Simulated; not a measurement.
# Ba2Si2Zn2, PBE: a self-consistent calculation at fixed positions

Program: an electronic-structure code (development build), plane waves with its own PAW datasets. The cell matches entry 1527803 of the Crystallography Open Database, at 1.032 times its volume per atom.

## Input

Lengths are in Å, energies in eV and positions fractional. Keys for the starting density, mixing and convergence are left out.

```yaml
crystal:
  lattice:
    - [2.216725, 3.839477, 0.0]
    - [-2.216725, 3.839477, 0.0]
    - [0.0, 0.0, 9.785525]
  atoms:
    - { symbol: Ba, position: [0.0, 0.0, 0.0] }
    - { symbol: Ba, position: [0.0, 0.0, 0.5] }
    - { symbol: Si, position: [0.3333, 0.3334, 0.25] }
    - { symbol: Si, position: [0.6666, 0.6667, 0.75] }
    - { symbol: Zn, position: [0.3333, 0.3334, 0.75] }
    - { symbol: Zn, position: [0.6666, 0.6667, 0.25] }
kpoints:
  mp_grid: { grid: [5, 5, 2], shift: [0.0, 0.0, 0.0] }
magnetization:
  spin_polarized: false
scf:
  occupations: { method: fermi_dirac }
  lower_state_search: "off"
hamiltonian:
  pseudopotentials: { kind: paw }
  xc: pbe
basis:
  ecutwfc: 420
```

## Result

- Free energy: -19811.0709 eV per cell, -3301.8452 eV per atom (its zero depends on the PAW datasets)
- Energy extrapolated to zero smearing: -19811.0328 eV per cell
- Valence electrons: 52
- k-points at the start of the run: 18
- Spin: not polarised

Electrons near each atom are the smooth valence density's integral over a sphere (radii in Å: Ba 1.40, Si 1.40, Zn 1.40). The spheres may overlap, only waves up to 11 Å⁻¹ are summed, and the values aren't ionic charges.

| Atom | Electrons |
|---|---|
| Ba 1 | 7.36 |
| Ba 2 | 7.36 |
| Si 3 | 3.18 |
| Si 4 | 3.18 |
| Zn 5 | 11.27 |
| Zn 6 | 11.27 |

Long-wave Fourier components of the smooth valence density, as its integral over the cell times exp(-iG·r), in electrons:

| h k l | d, Å | Re | Im |
|---|---|---|---|
| 0 0 2 | 4.893 | -13.2 | 0.00 |
| 0 1 0 | 3.840 | -1.51 | 0.00 |
| 1 0 0 | 3.840 | -1.51 | 0.00 |
| 1 1 0 | 3.840 | -1.50 | 0.00 |
| 0 1 1 | 3.574 | 13.0 | 0.00 |
| 0 1 -1 | 3.574 | -13.0 | 0.00 |
| 1 0 1 | 3.574 | 13.0 | 0.00 |
| 1 0 -1 | 3.574 | -13.0 | 0.00 |
| 1 1 1 | 3.574 | -13.0 | 0.00 |
| 1 1 -1 | 3.574 | 13.0 | 0.00 |
| 0 1 2 | 3.021 | 16.5 | 0.00 |
| 0 1 -2 | 3.021 | 16.5 | 0.00 |
| 1 0 2 | 3.021 | 16.5 | 0.00 |
| 1 0 -2 | 3.021 | 16.5 | 0.00 |

This state isn't known to be the ground state.
